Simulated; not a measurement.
# Tl2Ca3Cl2O6, r2SCAN: a self-consistent calculation at fixed positions

Program: an electronic-structure code (development build), plane waves with its own PAW datasets. The cell is a crystal's, with a point defect. It was generated, and needn't be a real material.

## Input

Lengths are in Å, energies in eV and positions fractional. Keys for the starting density, mixing and convergence are left out.

```yaml
crystal:
  lattice:
    - [3.887348, 0.031859, -0.015448]
    - [-1.916083, 3.297337, 0.004842]
    - [-0.074113, -0.015968, 18.559258]
  atoms:
    - { symbol: Tl, position: [0.782566, 0.368414, 0.734639] }
    - { symbol: Tl, position: [0.387271, 0.670889, 0.255492] }
    - { symbol: Ca, position: [0.381574, 0.632734, 0.611994] }
    - { symbol: Ca, position: [0.675261, 0.290311, 0.113814] }
    - { symbol: Ca, position: [0.339723, 0.602553, 0.885649] }
    - { symbol: Cl, position: [0.004972, 0.015941, 0.494926] }
    - { symbol: Cl, position: [0.94486, 0.055771, 0.007924] }
    - { symbol: O, position: [0.741788, 0.372468, 0.636935] }
    - { symbol: O, position: [0.337042, 0.657427, 0.149193] }
    - { symbol: O, position: [0.678503, 0.385066, 0.86425] }
    - { symbol: O, position: [0.339881, 0.674509, 0.361288] }
    - { symbol: O, position: [0.387528, 0.665432, 0.761417] }
    - { symbol: O, position: [0.629706, 0.234968, 0.235171] }
kpoints:
  mp_grid: { grid: [5, 5, 1], shift: [0.0, 0.0, 0.5] }
magnetization:
  spin_polarized: false
scf:
  occupations: { method: fermi_dirac }
  lower_state_search: "off"
hamiltonian:
  pseudopotentials: { kind: paw }
  xc: r2scan
total_charge: 1
basis:
  ecutwfc: 500
```

## Result

- Free energy: -33966.9898 eV per cell, -2612.8454 eV per atom (its zero depends on the PAW datasets)
- Energy extrapolated to zero smearing: -33966.7933 eV per cell
- Valence electrons: 105
- k-points at the start of the run: 13
- Spin: not polarised

Electrons near each atom are the smooth valence density's integral over a sphere (radii in Å: Tl 1.40, Ca 1.40, Cl 1.28, O 0.95). The spheres may overlap, only waves up to 11 Å⁻¹ are summed, and the values aren't ionic charges.

| Atom | Electrons |
|---|---|
| Tl 1 | 11.72 |
| Tl 2 | 11.75 |
| Ca 3 | 8.56 |
| Ca 4 | 8.61 |
| Ca 5 | 8.83 |
| Cl 6 | 5.96 |
| Cl 7 | 6.23 |
| O 8 | 5.84 |
| O 9 | 5.69 |
| O 10 | 5.61 |
| O 11 | 5.31 |
| O 12 | 5.62 |
| O 13 | 5.66 |

Long-wave Fourier components of the smooth valence density, as its integral over the cell times exp(-iG·r), in electrons:

| h k l | d, Å | Re | Im |
|---|---|---|---|
| 0 0 1 | 18.559 | 6.32 | 5.37 |
| 0 0 2 | 9.279 | -22.4 | -10.6 |
| 0 0 3 | 6.186 | -3.99 | 7.21 |
| 0 0 4 | 4.640 | -2.50 | 1.32 |
| 0 0 5 | 3.712 | -5.50 | -4.35 |
| 1 0 0 | 3.377 | -21.5 | 1.54 |
| 1 -1 0 | 3.329 | -19.9 | 16.4 |
| 1 0 -1 | 3.327 | 6.34 | -1.29 |
| 1 0 1 | 3.318 | -12.1 | 9.54 |
| 0 1 0 | 3.313 | -25.4 | 2.26 |
| 1 -1 -1 | 3.280 | -8.57 | -1.64 |
| 1 -1 1 | 3.273 | 2.98 | -0.90 |
| 0 1 -1 | 3.262 | -6.94 | 5.04 |
| 0 1 1 | 3.260 | 3.44 | -16.9 |

This state isn't known to be the ground state.
